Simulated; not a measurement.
# Y2O4Cu2, PBE +U: a self-consistent calculation at fixed positions

Program: an electronic-structure code (development build), plane waves with its own PAW datasets. The cell is a slab in vacuum. It was generated, and needn't be a real material.

## Input

Lengths are in Å, energies in eV and positions fractional. Keys for the starting density, mixing and convergence are left out.

```yaml
crystal:
  lattice:
    - [3.473994, 0.0, 0.0]
    - [1.654171, 3.015008, 0.0]
    - [0.0, 0.0, 23.087266]
  atoms:
    - { symbol: "Y", position: [0.878658, 0.038166, 0.333357] }
    - { symbol: "Y", position: [0.912262, 0.027254, 0.084974] }
    - { symbol: O, position: [0.221938, 0.316621, 0.376813] }
    - { symbol: O, position: [0.586145, 0.692242, 0.136319] }
    - { symbol: O, position: [0.336509, 0.34307, 0.041557] }
    - { symbol: O, position: [0.535648, 0.693005, 0.285343] }
    - { symbol: Cu, position: [0.156729, 0.350419, 0.459185] }
    - { symbol: Cu, position: [0.591854, 0.628821, 0.215548] }
kpoints:
  mp_grid: { grid: [6, 6, 1], shift: [0.5, 0.5, 0.0] }
magnetization:
  spin_polarized: true
scf:
  occupations: { method: fermi_dirac }
hamiltonian:
  pseudopotentials: { kind: paw }
  xc: pbe
  hubbard:
    projectors: atomic
    sites:
      - { species: Cu, l: d, u_eff: 3.41 }
      - { species: O, l: p, u_eff: 6.77 }
basis:
  ecutwfc: 420
```

## Result

- Free energy: -23217.1078 eV per cell, -2902.1385 eV per atom (its zero depends on the PAW datasets)
- Energy extrapolated to zero smearing: -23217.0565 eV per cell
- Valence electrons: 84
- k-points at the start of the run: 18
- Spin: collinear
- Total spin moment of the cell: about -0.5 μB

Electrons near each atom are the smooth valence density's integral over a sphere (radii in Å: Y 1.40, O 0.95, Cu 1.40). The spheres may overlap, only waves up to 11 Å⁻¹ are summed, and the values aren't ionic charges. The spin moments are the program's own, from other spheres that don't overlap.

| Atom | Electrons | Spin moment, μB |
|---|---|---|
| Y 1 | 9.05 | 0.00 |
| Y 2 | 9.06 | 0.00 |
| O 3 | 5.83 | 0.00 |
| O 4 | 5.79 | -0.03 |
| O 5 | 5.69 | -0.30 |
| O 6 | 5.96 | 0.00 |
| Cu 7 | 18.22 | 0.00 |
| Cu 8 | 19.61 | -0.09 |

Long-wave Fourier components of the smooth valence density, as its integral over the cell times exp(-iG·r), in electrons:

| h k l | d, Å | Re | Im |
|---|---|---|---|
| 0 0 1 | 23.087 | -6.14 | -54.2 |
| 0 0 2 | 11.544 | -1.77 | 0.88 |
| 0 0 3 | 7.696 | -7.90 | -14.6 |
| 0 0 4 | 5.772 | 6.78 | 6.21 |
| 0 0 5 | 4.617 | -2.18 | -19.8 |
| 0 0 6 | 3.848 | -3.14 | 0.52 |
| 0 0 7 | 3.298 | -14.3 | -15.2 |
| 1 0 0 | 3.046 | -5.90 | -2.91 |
| 1 0 1 | 3.019 | -5.16 | 26.5 |
| 1 0 -1 | 3.019 | -20.8 | 3.08 |
| 0 1 0 | 3.015 | -16.0 | -2.81 |
| 0 1 1 | 2.990 | 15.4 | 24.3 |
| 0 1 -1 | 2.990 | -3.03 | 4.97 |
| 1 1 0 | 2.974 | -9.10 | -12.8 |

This state isn't known to be the ground state.
